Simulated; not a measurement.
# Pt2Cl8, a composed functional: a self-consistent calculation at fixed positions

Program: an electronic-structure code (development build), plane waves with its own PAW datasets. The cell is a known structure type with other elements put in, then strained and with its atoms displaced. It was generated, and needn't be a real material.

## Input

Lengths are in Å, energies in eV and positions fractional. Keys for the starting density, mixing and convergence are left out.

```yaml
crystal:
  lattice:
    - [-0.026539, 6.037411, 3.748098]
    - [0.01284, -5.991732, 3.673854]
    - [6.233625, -0.043178, -3.722475]
  atoms:
    - { symbol: Pt, position: [0.005912, 0.007369, 0.020587] }
    - { symbol: Pt, position: [0.686775, 0.202652, 0.424213] }
    - { symbol: Cl, position: [0.279984, 0.004848, 0.345123] }
    - { symbol: Cl, position: [0.706007, 0.985319, 0.666274] }
    - { symbol: Cl, position: [0.713965, 0.931778, 0.161502] }
    - { symbol: Cl, position: [0.75558, 0.536058, 0.785665] }
    - { symbol: Cl, position: [0.775678, 0.500386, 0.344848] }
    - { symbol: Cl, position: [0.127026, 0.387945, 0.63693] }
    - { symbol: Cl, position: [0.195458, 0.40559, 0.183759] }
    - { symbol: Cl, position: [0.254548, 0.002904, 0.819093] }
kpoints:
  mp_grid: { grid: [3, 3, 3], shift: [0.5, 0.5, 0.0] }
magnetization:
  spin_polarized: false
scf:
  occupations: { method: cold, width: 0.018 }
  lower_state_search: "off"
hamiltonian:
  pseudopotentials: { kind: paw }
  xc: { exchange: { pbe: 0.65, b88: 0.35 }, correlation: lyp }
basis:
  ecutwfc: 420
```

## Result

- Free energy: -33703.8254 eV per cell, -3370.3825 eV per atom (its zero depends on the PAW datasets)
- Energy extrapolated to zero smearing: -33703.8256 eV per cell
- Valence electrons: 92
- k-points at the start of the run: 14
- Spin: not polarised

Electrons near each atom are the smooth valence density's integral over a sphere (radii in Å: Pt 1.40, Cl 1.28). The spheres may overlap, only waves up to 11 Å⁻¹ are summed, and the values aren't ionic charges.

| Atom | Electrons |
|---|---|
| Pt 1 | 16.62 |
| Pt 2 | 16.80 |
| Cl 3 | 6.09 |
| Cl 4 | 6.05 |
| Cl 5 | 6.12 |
| Cl 6 | 6.04 |
| Cl 7 | 6.22 |
| Cl 8 | 6.01 |
| Cl 9 | 6.16 |
| Cl 10 | 6.00 |

Long-wave Fourier components of the smooth valence density, as its integral over the cell times exp(-iG·r), in electrons:

| h k l | d, Å | Re | Im |
|---|---|---|---|
| 0 0 1 | 6.227 | -2.52 | -8.43 |
| 1 -1 0 | 6.014 | 0.44 | -1.55 |
| 1 0 -1 | 5.673 | 14.4 | -15.5 |
| 1 0 0 | 5.643 | 12.3 | 14.9 |
| 0 1 0 | 5.609 | 21.3 | -18.2 |
| 0 1 -1 | 5.608 | 19.7 | 17.1 |
| 1 -1 -1 | 4.340 | 27.1 | -1.24 |
| 1 -1 1 | 4.312 | 29.2 | 5.93 |
| 1 1 -1 | 3.711 | -0.80 | -0.46 |
| 1 0 -2 | 3.485 | 15.0 | 13.3 |
| 1 0 1 | 3.464 | 18.2 | -9.14 |
| 0 1 1 | 3.464 | 4.82 | 9.09 |
| 0 1 -2 | 3.463 | 7.05 | -6.72 |
| 2 -1 -1 | 3.417 | 11.4 | 13.4 |

This state isn't known to be the ground state.
